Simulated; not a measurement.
# Cu4C4O12, a composed functional: a self-consistent calculation at fixed positions

Program: an electronic-structure code (development build), plane waves with its own PAW datasets. The cell is disordered. It was generated, and needn't be a real material.

## Input

Lengths are in Å, energies in eV and positions fractional. Keys for the starting density, mixing and convergence are left out.

```yaml
crystal:
  lattice:
    - [6.667097, -0.097541, -0.790162]
    - [1.31323, 7.170829, -0.839059]
    - [1.406204, 0.52365, 4.569913]
  atoms:
    - { symbol: Cu, position: [0.052639, 0.068325, 0.200056] }
    - { symbol: Cu, position: [0.217363, 0.778245, 0.654672] }
    - { symbol: Cu, position: [0.583235, 0.728385, 0.945939] }
    - { symbol: Cu, position: [0.613177, 0.224145, 0.395405] }
    - { symbol: C, position: [0.949485, 0.608138, 0.525465] }
    - { symbol: C, position: [0.650226, 0.637047, 0.433107] }
    - { symbol: C, position: [0.887331, 0.427278, 0.233472] }
    - { symbol: C, position: [0.182547, 0.13036, 0.649441] }
    - { symbol: O, position: [0.926912, 0.733835, 0.063465] }
    - { symbol: O, position: [0.626854, 0.160396, 0.897617] }
    - { symbol: O, position: [0.065767, 0.473997, 0.856958] }
    - { symbol: O, position: [0.464967, 0.490849, 0.702178] }
    - { symbol: O, position: [0.907464, 0.283694, 0.603786] }
    - { symbol: O, position: [0.317201, 0.297176, 0.875164] }
    - { symbol: O, position: [0.809658, 0.944073, 0.71057] }
    - { symbol: O, position: [0.411829, 0.460956, 0.120667] }
    - { symbol: O, position: [0.260141, 0.405826, 0.500571] }
    - { symbol: O, position: [0.717808, 0.396497, 0.93175] }
    - { symbol: O, position: [0.393743, 0.032434, 0.897435] }
    - { symbol: O, position: [0.401025, 0.990952, 0.330468] }
kpoints:
  mp_grid: { grid: [3, 3, 4], shift: [0.0, 0.0, 0.5] }
magnetization:
  spin_polarized: false
scf:
  occupations: { method: fermi_dirac, width: 0.0204 }
  lower_state_search: "off"
hamiltonian:
  pseudopotentials: { kind: paw }
  xc: { exchange: r2scan, correlation: pbe }
basis:
  ecutwfc: 500
```

## Result

- Free energy: -34276.0419 eV per cell, -1713.8021 eV per atom (its zero depends on the PAW datasets)
- Energy extrapolated to zero smearing: -34276.0288 eV per cell
- Valence electrons: 164
- k-points at the start of the run: 18
- Spin: not polarised

Electrons near each atom are the smooth valence density's integral over a sphere (radii in Å: Cu 1.40, C 1.06, O 0.95). The spheres may overlap, only waves up to 11 Å⁻¹ are summed, and the values aren't ionic charges.

| Atom | Electrons |
|---|---|
| Cu 1 | 17.81 |
| Cu 2 | 17.83 |
| Cu 3 | 17.88 |
| Cu 4 | 17.83 |
| C 5 | 2.96 |
| C 6 | 3.04 |
| C 7 | 3.04 |
| C 8 | 2.95 |
| O 9 | 5.28 |
| O 10 | 5.22 |
| O 11 | 5.27 |
| O 12 | 5.32 |
| O 13 | 5.33 |
| O 14 | 5.24 |
| O 15 | 5.24 |
| O 16 | 5.26 |
| O 17 | 5.27 |
| O 18 | 5.28 |
| O 19 | 5.30 |
| O 20 | 5.32 |

Long-wave Fourier components of the smooth valence density, as its integral over the cell times exp(-iG·r), in electrons:

| h k l | d, Å | Re | Im |
|---|---|---|---|
| 0 1 0 | 7.221 | 4.34 | -7.05 |
| 1 0 0 | 6.511 | -13.1 | -3.17 |
| 1 1 0 | 5.308 | 18.1 | -4.64 |
| 0 0 1 | 4.733 | 4.90 | 11.1 |
| 1 -1 0 | 4.470 | 0.38 | -7.53 |
| 1 0 1 | 4.184 | 3.61 | 1.89 |
| 0 1 1 | 3.994 | -23.8 | 0.05 |
| 0 1 -1 | 3.924 | 20.4 | 26.2 |
| 1 1 1 | 3.838 | -21.9 | -21.2 |
| 0 2 0 | 3.611 | -18.3 | -6.56 |
| 1 0 -1 | 3.551 | -15.4 | 15.7 |
| 1 -1 1 | 3.436 | 15.9 | -3.01 |
| 1 2 0 | 3.415 | 25.6 | -15.4 |
| 1 1 -1 | 3.291 | -12.5 | -13.6 |

This state isn't known to be the ground state.
